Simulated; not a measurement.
# Te4In4Br4, PBE: a self-consistent calculation at fixed positions

Program: an electronic-structure code (development build), plane waves with its own PAW datasets. The cell is a slab in vacuum. It was generated, and needn't be a real material.

## Input

Lengths are in Å, energies in eV and positions fractional. Keys for the starting density, mixing and convergence are left out.

```yaml
crystal:
  lattice:
    - [7.417251, 0.0, 0.0]
    - [3.77845, 10.683668, 0.0]
    - [0.0, 0.0, 15.853767]
  atoms:
    - { symbol: Te, position: [0.953056, 0.540145, 0.279629] }
    - { symbol: Te, position: [0.922462, 0.083556, 0.318365] }
    - { symbol: Te, position: [0.258129, 0.956179, 0.067295] }
    - { symbol: Te, position: [0.295706, 0.4261, 0.027447] }
    - { symbol: In, position: [0.930643, 0.455246, 0.102017] }
    - { symbol: In, position: [0.666125, 0.835368, 0.026713] }
    - { symbol: In, position: [0.31089, 0.004942, 0.235586] }
    - { symbol: In, position: [0.581685, 0.6375, 0.308442] }
    - { symbol: Br, position: [0.84158, 0.264963, 0.103143] }
    - { symbol: Br, position: [0.852812, 0.836784, 0.159013] }
    - { symbol: Br, position: [0.423981, 0.22627, 0.229551] }
    - { symbol: Br, position: [0.375038, 0.657664, 0.178374] }
kpoints:
  mp_grid: { grid: [3, 2, 1], shift: [0.5, 0.0, 0.0] }
magnetization:
  spin_polarized: false
scf:
  occupations: { method: fermi_dirac }
  lower_state_search: "off"
hamiltonian:
  pseudopotentials: { kind: paw }
  xc: pbe
basis:
  ecutwfc: 420
```

## Result

- Free energy: -61442.5862 eV per cell, -5120.2155 eV per atom (its zero depends on the PAW datasets)
- Energy extrapolated to zero smearing: -61442.3244 eV per cell
- Valence electrons: 144
- k-points at the start of the run: 4
- Spin: not polarised

Electrons near each atom are the smooth valence density's integral over a sphere (radii in Å: Te 1.40, In 1.40, Br 1.40). The spheres may overlap, only waves up to 11 Å⁻¹ are summed, and the values aren't ionic charges.

| Atom | Electrons |
|---|---|
| Te 1 | 14.04 |
| Te 2 | 13.86 |
| Te 3 | 14.01 |
| Te 4 | 13.90 |
| In 5 | 11.34 |
| In 6 | 11.33 |
| In 7 | 11.24 |
| In 8 | 11.39 |
| Br 9 | 6.04 |
| Br 10 | 6.04 |
| Br 11 | 5.92 |
| Br 12 | 6.01 |

Long-wave Fourier components of the smooth valence density, as the integral over the cell of the density times exp(-iG·r), in electrons:

| h k l | d, Å | Re | Im |
|---|---|---|---|
| 0 0 1 | 15.854 | 52.4 | -95.5 |
| 0 1 0 | 10.684 | -1.54 | 7.41 |
| 0 1 1 | 8.860 | 2.28 | 2.93 |
| 0 1 -1 | 8.860 | -6.62 | 3.34 |
| 0 0 2 | 7.927 | -16.4 | -27.0 |
| 1 1 0 | 7.021 | -17.0 | -24.4 |
| 1 0 0 | 6.993 | 9.40 | -4.80 |
| 1 1 1 | 6.420 | -40.2 | 5.73 |
| 1 1 -1 | 6.420 | 5.74 | -8.04 |
| 1 0 1 | 6.398 | -2.98 | -26.3 |
| 1 0 -1 | 6.398 | -6.27 | -3.49 |
| 0 1 2 | 6.366 | -0.92 | -1.03 |
| 0 1 -2 | 6.366 | -2.15 | -0.83 |
| 0 2 0 | 5.342 | 34.7 | 2.74 |

This state isn't known to be the ground state.
